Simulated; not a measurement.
# O4P4Pd4, r2SCAN: a self-consistent calculation at fixed positions

Program: an electronic-structure code (development build), plane waves with its own PAW datasets. The cell is a known structure type with other elements put in, then strained and with its atoms displaced. It was generated, and needn't be a real material.

## Input

Lengths are in Å, energies in eV and positions fractional. Keys for the starting density, mixing and convergence are left out.

```yaml
crystal:
  lattice:
    - [5.165033, -0.032776, -0.009291]
    - [-0.033231, 5.35753, -0.012255]
    - [-0.904845, -0.006759, 5.506892]
  atoms:
    - { symbol: O, position: [0.066018, 0.325626, 0.340228] }
    - { symbol: O, position: [0.906932, 0.837931, 0.178643] }
    - { symbol: O, position: [0.970817, 0.679386, 0.668621] }
    - { symbol: O, position: [0.097145, 0.161767, 0.874086] }
    - { symbol: P, position: [0.296672, 0.047815, 0.216095] }
    - { symbol: P, position: [0.678829, 0.543857, 0.28533] }
    - { symbol: P, position: [0.702707, 0.941633, 0.758418] }
    - { symbol: P, position: [0.322287, 0.456973, 0.701723] }
    - { symbol: Pd, position: [0.430749, 0.731904, 0.477916] }
    - { symbol: Pd, position: [0.551989, 0.239849, 0.002919] }
    - { symbol: Pd, position: [0.571138, 0.272215, 0.520723] }
    - { symbol: Pd, position: [0.436764, 0.773662, 0.001495] }
kpoints:
  mp_grid: { grid: [4, 4, 3], shift: [0.5, 0.0, 0.0] }
magnetization:
  spin_polarized: false
scf:
  occupations: { method: fermi_dirac, width: 0.0347 }
  lower_state_search: "off"
hamiltonian:
  pseudopotentials: { kind: paw }
  xc: r2scan
basis:
  ecutwfc: 500
```

## Result

- Free energy: -33238.9468 eV per cell, -2769.9122 eV per atom (its zero depends on the PAW datasets)
- Energy extrapolated to zero smearing: -33238.9347 eV per cell
- Valence electrons: 116
- k-points at the start of the run: 24
- Spin: not polarised

Electrons near each atom are the smooth valence density's integral over a sphere (radii in Å: O 0.95, P 1.39, Pd 1.40). The spheres may overlap, only waves up to 11 Å⁻¹ are summed, and the values aren't ionic charges.

| Atom | Electrons |
|---|---|
| O 1 | 5.45 |
| O 2 | 5.45 |
| O 3 | 5.47 |
| O 4 | 5.47 |
| P 5 | 5.50 |
| P 6 | 5.71 |
| P 7 | 5.10 |
| P 8 | 5.82 |
| Pd 9 | 18.30 |
| Pd 10 | 18.00 |
| Pd 11 | 18.25 |
| Pd 12 | 18.03 |

Long-wave Fourier components of the smooth valence density, as its integral over the cell times exp(-iG·r), in electrons:

| h k l | d, Å | Re | Im |
|---|---|---|---|
| 0 0 1 | 5.505 | 0.00 | -1.46 |
| 0 1 0 | 5.357 | 0.10 | 0.25 |
| 1 0 0 | 5.095 | -41.6 | -2.10 |
| 1 0 -1 | 4.088 | -0.92 | -1.55 |
| 0 1 -1 | 3.848 | 11.0 | -0.70 |
| 0 1 1 | 3.831 | 15.7 | -1.62 |
| 1 -1 0 | 3.716 | -9.38 | -0.97 |
| 1 1 0 | 3.668 | 11.9 | 0.50 |
| 1 0 1 | 3.467 | -0.66 | -1.31 |
| 1 -1 -1 | 3.261 | -0.10 | 0.20 |
| 1 1 -1 | 3.239 | 3.08 | -2.11 |
| 1 -1 1 | 2.926 | 3.16 | -2.12 |
| 1 1 1 | 2.895 | -10.1 | -1.13 |
| 0 0 2 | 2.753 | 31.0 | 0.03 |

This state isn't known to be the ground state.
